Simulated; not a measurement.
# Sr2Ga2H2Si2, PBEsol: a self-consistent calculation at fixed positions

Program: an electronic-structure code (development build), plane waves with its own PAW datasets. The cell is strained, with displaced atoms. It was generated, and needn't be a real material.

## Input

Lengths are in Å, energies in eV and positions fractional. Keys for the starting density, mixing and convergence are left out.

```yaml
crystal:
  lattice:
    - [2.011207, 3.572206, -4.838482]
    - [-2.023536, 3.618141, 0.028143]
    - [2.077456, 3.688088, 4.950232]
  atoms:
    - { symbol: Sr, position: [0.000445, 0.997855, 0.99349] }
    - { symbol: Sr, position: [0.505763, 0.993837, 0.50569] }
    - { symbol: Ga, position: [0.059272, 0.656095, 0.615225] }
    - { symbol: Ga, position: [0.557073, 0.663228, 0.110899] }
    - { symbol: H, position: [0.385215, 0.670169, 0.288378] }
    - { symbol: H, position: [0.881754, 0.674044, 0.779818] }
    - { symbol: Si, position: [0.447305, 0.33015, 0.889502] }
    - { symbol: Si, position: [0.945942, 0.338821, 0.386943] }
kpoints:
  mp_grid: { grid: [3, 5, 3], shift: [0.0, 0.5, 0.0] }
magnetization:
  spin_polarized: false
scf:
  occupations: { method: fermi_dirac }
  lower_state_search: "off"
hamiltonian:
  pseudopotentials: { kind: paw }
  xc: pbesol
basis:
  ecutwfc: 420
```

## Result

- Free energy: -15748.7238 eV per cell, -1968.5905 eV per atom (its zero depends on the PAW datasets)
- Energy extrapolated to zero smearing: -15748.7219 eV per cell
- Valence electrons: 56
- k-points at the start of the run: 23
- Spin: not polarised

Electrons near each atom are the smooth valence density's integral over a sphere (radii in Å: Sr 1.40, Ga 1.40, H 0.66, Si 1.40). The spheres may overlap, only waves up to 11 Å⁻¹ are summed, and the values aren't ionic charges.

| Atom | Electrons |
|---|---|
| Sr 1 | 8.11 |
| Sr 2 | 8.10 |
| Ga 3 | 12.36 |
| Ga 4 | 12.35 |
| H 5 | 0.67 |
| H 6 | 0.69 |
| Si 7 | 3.38 |
| Si 8 | 3.36 |

Long-wave Fourier components of the smooth valence density, as its integral over the cell times exp(-iG·r), in electrons:

| h k l | d, Å | Re | Im |
|---|---|---|---|
| 0 0 1 | 5.817 | 0.17 | 0.81 |
| 1 0 0 | 5.690 | -0.07 | 0.14 |
| 1 0 -1 | 4.893 | -10.0 | -6.98 |
| 0 1 1 | 3.834 | 0.25 | 0.27 |
| 1 1 0 | 3.798 | -0.40 | 0.01 |
| 1 1 1 | 3.623 | -1.05 | -15.6 |
| 1 0 1 | 3.555 | -0.91 | 15.7 |
| 0 1 0 | 3.539 | -2.07 | 15.4 |
| 1 0 -2 | 2.991 | -0.42 | -0.35 |
| 0 1 2 | 2.945 | 24.3 | 9.44 |
| 2 0 -1 | 2.939 | 0.00 | -0.06 |
| 0 0 2 | 2.909 | 10.5 | -15.1 |
| 2 1 0 | 2.880 | 10.6 | 15.0 |
| 1 1 -1 | 2.868 | 24.4 | -8.32 |

This state isn't known to be the ground state.
